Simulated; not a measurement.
# Ba2W2O6, r2SCAN: a self-consistent calculation at fixed positions

Program: an electronic-structure code (development build), plane waves with its own PAW datasets. The cell is a known structure type with other elements put in, then strained and with its atoms displaced. It was generated, and needn't be a real material.

## Input

Lengths are in Å, energies in eV and positions fractional. Keys for the starting density, mixing and convergence are left out.

```yaml
crystal:
  lattice:
    - [0.018064, 4.111064, 4.141725]
    - [4.099588, 0.025301, 4.134488]
    - [4.112423, 4.116663, 0.012465]
  atoms:
    - { symbol: Ba, position: [0.25618, 0.24861, 0.273892] }
    - { symbol: Ba, position: [0.763358, 0.744446, 0.735857] }
    - { symbol: W, position: [0.003323, 0.005325, 0.982378] }
    - { symbol: W, position: [0.537259, 0.487294, 0.470878] }
    - { symbol: O, position: [0.749358, 0.230264, 0.260487] }
    - { symbol: O, position: [0.230726, 0.76253, 0.228882] }
    - { symbol: O, position: [0.242508, 0.740963, 0.756071] }
    - { symbol: O, position: [0.755425, 0.226076, 0.767341] }
    - { symbol: O, position: [0.244791, 0.260966, 0.754042] }
    - { symbol: O, position: [0.769904, 0.744089, 0.249363] }
kpoints:
  mp_grid: { grid: [4, 4, 4], shift: [0.0, 0.5, 0.0] }
magnetization:
  spin_polarized: false
scf:
  occupations: { method: fermi_dirac }
  lower_state_search: "off"
hamiltonian:
  pseudopotentials: { kind: paw }
  xc: r2scan
basis:
  ecutwfc: 500
```

## Result

- Free energy: -36143.9478 eV per cell, -3614.3948 eV per atom (its zero depends on the PAW datasets)
- Energy extrapolated to zero smearing: -36143.8691 eV per cell
- Valence electrons: 84
- k-points at the start of the run: 32
- Spin: not polarised

Electrons near each atom are the smooth valence density's integral over a sphere (radii in Å: Ba 1.40, W 1.40, O 0.95). The spheres may overlap, only waves up to 11 Å⁻¹ are summed, and the values aren't ionic charges.

| Atom | Electrons |
|---|---|
| Ba 1 | 7.41 |
| Ba 2 | 7.40 |
| W 3 | 13.06 |
| W 4 | 12.63 |
| O 5 | 5.80 |
| O 6 | 5.75 |
| O 7 | 5.73 |
| O 8 | 5.79 |
| O 9 | 5.72 |
| O 10 | 5.77 |

Long-wave Fourier components of the smooth valence density, as its integral over the cell times exp(-iG·r), in electrons:

| h k l | d, Å | Re | Im |
|---|---|---|---|
| 1 1 1 | 4.767 | 2.31 | 0.26 |
| 0 0 1 | 4.748 | -0.10 | -0.66 |
| 1 0 0 | 4.739 | 2.45 | 2.08 |
| 0 1 0 | 4.728 | 0.83 | -1.04 |
| 1 1 0 | 4.132 | 18.5 | 1.12 |
| 1 0 1 | 4.101 | 18.9 | -0.09 |
| 0 1 1 | 4.097 | 18.4 | 3.14 |
| 2 1 1 | 2.918 | 11.6 | -1.38 |
| 1 2 1 | 2.911 | 11.6 | 1.17 |
| 1 1 2 | 2.909 | 11.3 | 0.28 |
| 1 0 -1 | 2.907 | 10.8 | -4.09 |
| 0 1 -1 | 2.904 | 11.5 | -0.30 |
| 1 -1 0 | 2.888 | 11.1 | -2.38 |
| 2 2 1 | 2.494 | -0.25 | 0.92 |

This state isn't known to be the ground state.
